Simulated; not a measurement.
# Al2Rb2O4, PBE with spin-orbit coupling: a self-consistent calculation at fixed positions

Program: an electronic-structure code (development build), plane waves with its own PAW datasets. The cell is a known structure type with other elements put in, at an estimated volume, with no exact symmetry. It was generated, and needn't be a real material.

## Input

Lengths are in Å, energies in eV and positions fractional. Keys for the starting density, mixing and convergence are left out.

```yaml
crystal:
  lattice:
    - [0.03723821, 4.02714117, 4.03415954]
    - [4.17198407, -0.00599263, 4.07739038]
    - [4.18631844, 4.08470638, -0.02032701]
  atoms:
    - { symbol: Al, position: [0.125892, 0.125878, 0.118644] }
    - { symbol: Al, position: [0.866387, 0.88348, 0.865671] }
    - { symbol: Rb, position: [0.376656, 0.378475, 0.359584] }
    - { symbol: Rb, position: [0.626083, 0.607538, 0.636178] }
    - { symbol: O, position: [0.001216, 0.992678, 0.014135] }
    - { symbol: O, position: [0.503289, 0.996566, 0.013195] }
    - { symbol: O, position: [0.01137, 0.991586, 0.484429] }
    - { symbol: O, position: [0.00433, 0.507496, 0.981421] }
kpoints:
  mp_grid: { grid: [4, 4, 4], shift: [0.0, 0.5, 0.5] }
magnetization:
  noncollinear: true
  spin_orbit: true
scf:
  occupations: { method: fermi_dirac, width: 0.1013 }
hamiltonian:
  pseudopotentials: { kind: paw_fr }
  xc: pbe
basis:
  ecutwfc: 420
```

## Result

- Free energy: -9890.2521 eV per cell, -1236.2815 eV per atom (its zero depends on the PAW datasets)
- Energy extrapolated to zero smearing: -9890.2521 eV per cell
- Valence electrons: 48
- k-points at the start of the run: 32
- Spin: spinor wavefunctions, with every site's spin moment under 0.01 μB

Electrons near each atom are the smooth valence density's integral over a sphere (radii in Å: Al 1.40, Rb 1.40, O 0.95). The spheres may overlap, only waves up to 11 Å⁻¹ are summed, and the values aren't ionic charges.

| Atom | Electrons |
|---|---|
| Al 1 | 4.47 |
| Al 2 | 4.10 |
| Rb 3 | 7.46 |
| Rb 4 | 7.46 |
| O 5 | 5.78 |
| O 6 | 5.82 |
| O 7 | 5.78 |
| O 8 | 5.77 |

Long-wave Fourier components of the smooth valence density, as the integral over the cell of the density times exp(-iG·r), in electrons:

| h k l | d, Å | Re | Im |
|---|---|---|---|
| 0 0 1 | 4.764 | 4.98 | -0.89 |
| 0 1 0 | 4.742 | 3.74 | 0.47 |
| 1 1 1 | 4.731 | -4.12 | -0.16 |
| 1 0 0 | 4.674 | 4.19 | -0.36 |
| 0 1 1 | 4.160 | -0.11 | -1.78 |
| 1 1 0 | 4.066 | 0.76 | 0.53 |
| 1 0 1 | 4.058 | -1.01 | 0.37 |
| 1 1 2 | 2.924 | -8.66 | -0.38 |
| 1 2 1 | 2.916 | -8.60 | -1.13 |
| 1 0 -1 | 2.899 | 8.56 | 0.03 |
| 0 1 -1 | 2.895 | 8.51 | 2.21 |
| 1 -1 0 | 2.887 | 8.46 | -1.06 |
| 2 1 1 | 2.850 | -8.36 | -1.21 |
| 1 2 2 | 2.507 | 12.0 | 1.96 |

This state isn't known to be the ground state.
